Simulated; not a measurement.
# NdAgRb2Br6, PBE +U: a self-consistent calculation at fixed positions

Program: an electronic-structure code (development build), plane waves with its own PAW datasets. The cell is a known structure type with other elements put in, at an estimated volume. It was generated, and needn't be a real material.

## Input

Lengths are in Å, energies in eV and positions fractional. Keys for the starting density, mixing and convergence are left out.

```yaml
crystal:
  lattice:
    - [0.0, 5.82588573, 5.82588573]
    - [5.82588573, 0.0, 5.82588573]
    - [5.82588573, 5.82588573, 0.0]
  symmetry: { detect: false, time_reversal: true }
  atoms:
    - { symbol: Nd, position: [0.0, 0.0, 0.0], spin: 3.0 }
    - { symbol: Ag, position: [0.5, 0.5, 0.5] }
    - { symbol: Rb, position: [0.25, 0.25, 0.25] }
    - { symbol: Rb, position: [0.75, 0.75, 0.75] }
    - { symbol: Br, position: [0.748889193, 0.251110807, 0.251110807] }
    - { symbol: Br, position: [0.251110807, 0.748889193, 0.748889193] }
    - { symbol: Br, position: [0.251110807, 0.748889193, 0.251110807] }
    - { symbol: Br, position: [0.748889193, 0.251110807, 0.748889193] }
    - { symbol: Br, position: [0.251110807, 0.251110807, 0.748889193] }
    - { symbol: Br, position: [0.748889193, 0.748889193, 0.251110807] }
kpoints:
  mp_grid: { grid: [3, 3, 3], shift: [0.0, 0.0, 0.0] }
magnetization:
  spin_polarized: true
scf:
  occupations: { method: fermi_dirac }
hamiltonian:
  pseudopotentials: { kind: paw }
  xc: pbe
  hubbard:
    projectors: all-electron-ortho-atomic
    sites: [{ species: Nd, l: f, u_eff: 5.1 }]
basis:
  ecutwfc: 420
```

## Result

- Free energy: -38169.9943 eV per cell, -3816.9994 eV per atom (its zero depends on the PAW datasets)
- Energy extrapolated to zero smearing: -38169.9942 eV per cell
- Valence electrons: 93
- k-points at the start of the run: 14
- Spin: collinear
- Total spin moment of the cell: about 3.0 μB

Electrons near each atom are the smooth valence density's integral over a sphere (radii in Å: Nd 1.40, Ag 1.40, Rb 1.40, Br 1.40). The spheres may overlap, only waves up to 11 Å⁻¹ are summed, and the values aren't ionic charges. The spin moments are the program's own, from other spheres that don't overlap.

| Atom | Electrons | Spin moment, μB |
|---|---|---|
| Nd 1 | 11.34 | 3.01 |
| Ag 2 | 17.83 | -0.01 |
| Rb 3 | 7.41 | 0.00 |
| Rb 4 | 7.41 | 0.00 |
| Br 5 | 6.08 | -0.01 |
| Br 6 | 6.08 | -0.01 |
| Br 7 | 6.08 | -0.01 |
| Br 8 | 6.08 | -0.01 |
| Br 9 | 6.08 | -0.01 |
| Br 10 | 6.08 | -0.01 |

Eigenvalues of the Hubbard occupation matrices (spin up; spin down):

- Nd 1 4f: 0.00 0.03 0.03 0.03 1.00 1.00 1.00; 0.00 0.00 0.00 0.00 0.01 0.01 0.01

Long-wave Fourier components of the smooth valence density, as its integral over the cell times exp(-iG·r), in electrons:

| h k l | d, Å | Re | Im |
|---|---|---|---|
| 0 0 1 | 6.727 | -6.06 | 0.00 |
| 0 1 0 | 6.727 | -6.06 | 0.00 |
| 1 0 0 | 6.727 | -6.06 | 0.00 |
| 1 1 1 | 6.727 | -6.06 | 0.00 |
| 0 1 1 | 5.826 | 25.1 | 0.00 |
| 1 0 1 | 5.826 | 25.1 | 0.00 |
| 1 1 0 | 5.826 | 25.1 | 0.00 |
| 0 1 -1 | 4.120 | 26.2 | 0.00 |
| 1 0 -1 | 4.120 | 26.2 | 0.00 |
| 1 1 2 | 4.120 | 26.2 | 0.00 |
| 1 -1 0 | 4.120 | 26.2 | 0.00 |
| 1 2 1 | 4.120 | 26.2 | 0.00 |
| 2 1 1 | 4.120 | 26.2 | 0.00 |
| 1 1 -1 | 3.513 | -6.24 | 0.00 |

This state isn't known to be the ground state. An open f shell has many self-consistent states, and a run often ends in a higher one.
